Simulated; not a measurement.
# Rb2Br6Ge, PBE: a self-consistent calculation at fixed positions

Program: an electronic-structure code (development build), plane waves with its own PAW datasets. The cell is a known structure type with other elements put in, at an estimated volume. It was generated, and needn't be a real material.

## Input

Lengths are in Å, energies in eV and positions fractional. Keys for the starting density, mixing and convergence are left out.

```yaml
crystal:
  lattice:
    - [6.963179, 0.0, 0.0]
    - [-3.48159, 6.030293, 0.0]
    - [0.0, 0.0, 5.730864]
  atoms:
    - { symbol: Rb, position: [0.3333, 0.6667, 0.695] }
    - { symbol: Rb, position: [0.6667, 0.3333, 0.305] }
    - { symbol: Br, position: [0.144, 0.856, 0.213] }
    - { symbol: Br, position: [0.144, 0.288, 0.213] }
    - { symbol: Br, position: [0.712, 0.856, 0.213] }
    - { symbol: Br, position: [0.856, 0.144, 0.787] }
    - { symbol: Br, position: [0.288, 0.144, 0.787] }
    - { symbol: Br, position: [0.856, 0.712, 0.787] }
    - { symbol: Ge, position: [0.0, 0.0, 0.0] }
kpoints:
  mp_grid: { grid: [3, 3, 3], shift: [0.0, 0.0, 0.0] }
magnetization:
  spin_polarized: false
scf:
  occupations: { method: tetrahedron }
  lower_state_search: "off"
hamiltonian:
  pseudopotentials: { kind: paw }
  xc: pbe
basis:
  ecutwfc: 420
```

## Result

- Free energy: -27530.4713 eV per cell, -3058.9413 eV per atom (its zero depends on the PAW datasets)
- Valence electrons: 74
- k-points at the start of the run: 10
- Spin: not polarised

Electrons near each atom are the smooth valence density's integral over a sphere (radii in Å: Rb 1.40, Br 1.40, Ge 1.40). The spheres may overlap, only waves up to 11 Å⁻¹ are summed, and the values aren't ionic charges.

| Atom | Electrons |
|---|---|
| Rb 1 | 7.46 |
| Rb 2 | 7.46 |
| Br 3 | 6.44 |
| Br 4 | 6.44 |
| Br 5 | 6.44 |
| Br 6 | 6.44 |
| Br 7 | 6.44 |
| Br 8 | 6.44 |
| Ge 9 | 15.06 |

Long-wave Fourier components of the smooth valence density, as its integral over the cell times exp(-iG·r), in electrons:

| h k l | d, Å | Re | Im |
|---|---|---|---|
| 0 1 0 | 6.030 | 16.6 | 0.00 |
| 1 0 0 | 6.030 | 16.6 | 0.00 |
| 1 -1 0 | 6.030 | 16.6 | 0.00 |
| 0 0 1 | 5.731 | 15.3 | 0.00 |
| 0 1 1 | 4.154 | 10.8 | 0.00 |
| 0 1 -1 | 4.154 | 19.1 | 0.00 |
| 1 0 1 | 4.154 | 19.1 | 0.00 |
| 1 0 -1 | 4.154 | 10.8 | 0.00 |
| 1 -1 1 | 4.154 | 10.8 | 0.00 |
| 1 -1 -1 | 4.154 | 19.1 | 0.00 |
| 1 1 0 | 3.482 | 14.0 | 0.00 |
| 1 -2 0 | 3.482 | 14.0 | 0.00 |
| 2 -1 0 | 3.482 | 14.0 | 0.00 |
| 0 2 0 | 3.015 | -2.55 | 0.00 |

This state isn't known to be the ground state.
